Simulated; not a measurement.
# F12Cd2Ti2, PBE: a self-consistent calculation at fixed positions

Program: an electronic-structure code (development build), plane waves with its own PAW datasets. The cell is strained, with displaced atoms. It was generated, and needn't be a real material.

## Input

Lengths are in Å, energies in eV and positions fractional. Keys for the starting density, mixing and convergence are left out.

```yaml
crystal:
  lattice:
    - [8.224603, 4.739198, -0.013134]
    - [-2.742686, 4.741194, -0.004269]
    - [-2.746022, 1.574122, 4.85106]
  atoms:
    - { symbol: F, position: [0.205967, 0.734967, 0.243824] }
    - { symbol: F, position: [0.698196, 0.284748, 0.23211] }
    - { symbol: F, position: [0.010763, 0.197132, 0.180034] }
    - { symbol: F, position: [0.502264, 0.704601, 0.192021] }
    - { symbol: F, position: [0.387187, 0.223429, 0.199944] }
    - { symbol: F, position: [0.885326, 0.695204, 0.209428] }
    - { symbol: F, position: [0.303452, 0.733838, 0.805774] }
    - { symbol: F, position: [0.814657, 0.23578, 0.806461] }
    - { symbol: F, position: [0.476443, 0.315723, 0.783833] }
    - { symbol: F, position: [0.980402, 0.822439, 0.794672] }
    - { symbol: F, position: [0.112951, 0.280596, 0.772836] }
    - { symbol: F, position: [0.617315, 0.811046, 0.792292] }
    - { symbol: Cd, position: [0.999121, 0.002259, 0.993648] }
    - { symbol: Cd, position: [0.510343, 0.48546, 0.996976] }
    - { symbol: Ti, position: [0.26746, 0.251977, 0.523974] }
    - { symbol: Ti, position: [0.740988, 0.75743, 0.500589] }
kpoints:
  mp_grid: { grid: [2, 4, 4], shift: [0.0, 0.0, 0.0] }
magnetization:
  spin_polarized: false
scf:
  occupations: { method: fermi_dirac }
  lower_state_search: "off"
hamiltonian:
  pseudopotentials: { kind: paw }
  xc: pbe
basis:
  ecutwfc: 420
```

## Result

- Free energy: -31199.7449 eV per cell, -1949.9841 eV per atom (its zero depends on the PAW datasets)
- Energy extrapolated to zero smearing: -31199.5472 eV per cell
- Valence electrons: 148
- k-points at the start of the run: 20
- Spin: not polarised

Electrons near each atom are the smooth valence density's integral over a sphere (radii in Å: F 0.96, Cd 1.40, Ti 1.40). The spheres may overlap, only waves up to 11 Å⁻¹ are summed, and the values aren't ionic charges.

| Atom | Electrons |
|---|---|
| F 1 | 6.61 |
| F 2 | 6.70 |
| F 3 | 6.71 |
| F 4 | 6.63 |
| F 5 | 6.65 |
| F 6 | 6.61 |
| F 7 | 6.61 |
| F 8 | 6.70 |
| F 9 | 6.74 |
| F 10 | 6.72 |
| F 11 | 6.64 |
| F 12 | 6.62 |
| Cd 13 | 20.02 |
| Cd 14 | 19.82 |
| Ti 15 | 9.95 |
| Ti 16 | 9.90 |

Long-wave Fourier components of the smooth valence density, as the integral over the cell of the density times exp(-iG·r), in electrons:

| h k l | d, Å | Re | Im |
|---|---|---|---|
| 1 0 0 | 9.017 | -1.56 | 0.74 |
| 1 0 -1 | 4.968 | 0.19 | 0.40 |
| 0 0 1 | 4.851 | 35.0 | 2.44 |
| 0 1 0 | 4.773 | -1.17 | -2.24 |
| 0 1 1 | 4.766 | 2.53 | 2.34 |
| 1 -1 -1 | 4.514 | 26.6 | -5.27 |
| 1 1 0 | 4.511 | 25.3 | 1.12 |
| 2 0 0 | 4.509 | 23.3 | 2.75 |
| 2 0 -1 | 3.980 | 46.9 | -0.27 |
| 1 -1 0 | 3.976 | 46.2 | 0.52 |
| 1 1 1 | 3.967 | 46.0 | -3.70 |
| 1 0 1 | 3.805 | 2.52 | 2.63 |
| 2 -1 -1 | 3.563 | 1.77 | 5.19 |
| 2 1 0 | 3.558 | 4.23 | -2.33 |

This state isn't known to be the ground state.
